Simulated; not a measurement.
# Ni2Sb2, PBEsol with spin-orbit coupling: a self-consistent calculation at fixed positions

Program: an electronic-structure code (development build), plane waves with its own PAW datasets. The cell is a known structure type with other elements put in, at an estimated volume. It was generated, and needn't be a real material.

## Input

Lengths are in Å, energies in eV and positions fractional. Keys for the starting density, mixing and convergence are left out.

```yaml
crystal:
  lattice:
    - [4.04706, 0.0, 0.0]
    - [-2.02353, 3.504857, 0.0]
    - [0.0, 0.0, 5.149099]
  atoms:
    - { symbol: Ni, position: [0.0, 0.0, 0.0] }
    - { symbol: Ni, position: [0.0, 0.0, 0.5] }
    - { symbol: Sb, position: [0.33333, 0.66667, 0.25] }
    - { symbol: Sb, position: [0.66666, 0.33333, 0.75] }
kpoints:
  mp_grid: { grid: [5, 5, 4], shift: [0.0, 0.0, 0.0] }
magnetization:
  noncollinear: true
  spin_orbit: true
scf:
  occupations: { method: fermi_dirac, width: 0.0125 }
hamiltonian:
  pseudopotentials: { kind: paw_fr }
  xc: pbesol
basis:
  ecutwfc: 420
```

## Result

- Free energy: -24432.4659 eV per cell, -6108.1165 eV per atom (its zero depends on the PAW datasets)
- Energy extrapolated to zero smearing: -24432.4649 eV per cell
- Valence electrons: 66
- k-points at the start of the run: 15
- Spin: spinor wavefunctions, with every site's spin moment under 0.01 μB

Electrons near each atom are the smooth valence density's integral over a sphere (radii in Å: Ni 1.38, Sb 1.40). The spheres may overlap, only waves up to 11 Å⁻¹ are summed, and the values aren't ionic charges.

| Atom | Electrons |
|---|---|
| Ni 1 | 17.75 |
| Ni 2 | 17.75 |
| Sb 3 | 13.16 |
| Sb 4 | 13.16 |

Long-wave Fourier components of the smooth valence density, as its integral over the cell times exp(-iG·r), in electrons:

| h k l | d, Å | Re | Im |
|---|---|---|---|
| 0 1 0 | 3.505 | 19.2 | 0.00 |
| 1 0 0 | 3.505 | 19.2 | 0.00 |
| 1 -1 0 | 3.505 | 19.2 | 0.00 |
| 0 1 1 | 2.897 | 14.8 | 0.00 |
| 0 1 -1 | 2.897 | -14.8 | 0.00 |
| 1 0 1 | 2.897 | -14.8 | 0.00 |
| 1 0 -1 | 2.897 | 14.8 | 0.00 |
| 1 -1 1 | 2.897 | 14.8 | 0.00 |
| 1 -1 -1 | 2.897 | -14.8 | 0.00 |
| 0 0 2 | 2.575 | 9.62 | 0.00 |
| 0 1 2 | 2.075 | 27.6 | 0.00 |
| 0 1 -2 | 2.075 | 27.6 | 0.00 |
| 1 0 2 | 2.075 | 27.6 | 0.00 |
| 1 0 -2 | 2.075 | 27.6 | 0.00 |

This state isn't known to be the ground state.
